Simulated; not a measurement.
# SnCsBr3, r2SCAN: a self-consistent calculation at fixed positions

Program: an electronic-structure code (development build), plane waves with its own PAW datasets. The cell is a known structure type with other elements put in, then strained and with its atoms displaced. It was generated, and needn't be a real material.

## Input

Lengths are in Å, energies in eV and positions fractional. Keys for the starting density, mixing and convergence are left out.

```yaml
crystal:
  lattice:
    - [5.871381, -0.073848, 0.197796]
    - [-0.073848, 5.837489, 0.150365]
    - [0.197796, 0.150365, 5.641106]
  atoms:
    - { symbol: Sn, position: [0.499573, 0.562824, 0.555164] }
    - { symbol: Cs, position: [0.981792, 0.006137, 0.964973] }
    - { symbol: Br, position: [0.536153, 0.47634, 0.044384] }
    - { symbol: Br, position: [0.024533, 0.495152, 0.493689] }
    - { symbol: Br, position: [0.453657, 0.023045, 0.533896] }
kpoints:
  mp_grid: { grid: [3, 3, 3], shift: [0.5, 0.0, 0.5] }
magnetization:
  spin_polarized: false
scf:
  occupations: { method: fermi_dirac }
  lower_state_search: "off"
hamiltonian:
  pseudopotentials: { kind: paw }
  xc: r2scan
basis:
  ecutwfc: 500
```

## Result

- Free energy: -20109.6393 eV per cell, -4021.9279 eV per atom (its zero depends on the PAW datasets)
- Energy extrapolated to zero smearing: -20109.6393 eV per cell
- Valence electrons: 44
- k-points at the start of the run: 14
- Spin: not polarised

Electrons near each atom are the smooth valence density's integral over a sphere (radii in Å: Sn 1.40, Cs 1.40, Br 1.40). The spheres may overlap, only waves up to 11 Å⁻¹ are summed, and the values aren't ionic charges.

| Atom | Electrons |
|---|---|
| Sn 1 | 12.01 |
| Cs 2 | 6.67 |
| Br 3 | 6.11 |
| Br 4 | 6.09 |
| Br 5 | 6.11 |

Long-wave Fourier components of the smooth valence density, as the integral over the cell of the density times exp(-iG·r), in electrons:

| h k l | d, Å | Re | Im |
|---|---|---|---|
| 1 0 0 | 5.859 | -10.6 | -0.50 |
| 0 1 0 | 5.830 | -10.0 | 2.37 |
| 0 0 1 | 5.625 | -10.3 | 4.69 |
| 1 0 1 | 4.207 | 10.1 | 1.28 |
| 1 -1 0 | 4.192 | 9.76 | 1.89 |
| 0 1 1 | 4.161 | 8.00 | -3.44 |
| 1 1 0 | 4.076 | 9.56 | -3.92 |
| 0 1 -1 | 3.944 | 10.3 | -3.75 |
| 1 0 -1 | 3.924 | 8.97 | 5.51 |
| 1 1 1 | 3.444 | 7.61 | 5.35 |
| 1 -1 1 | 3.379 | 4.33 | -0.98 |
| 1 -1 -1 | 3.343 | 6.71 | -5.21 |
| 1 1 -1 | 3.173 | 4.02 | 1.16 |
| 2 0 0 | 2.930 | 18.1 | 0.09 |

This state isn't known to be the ground state.
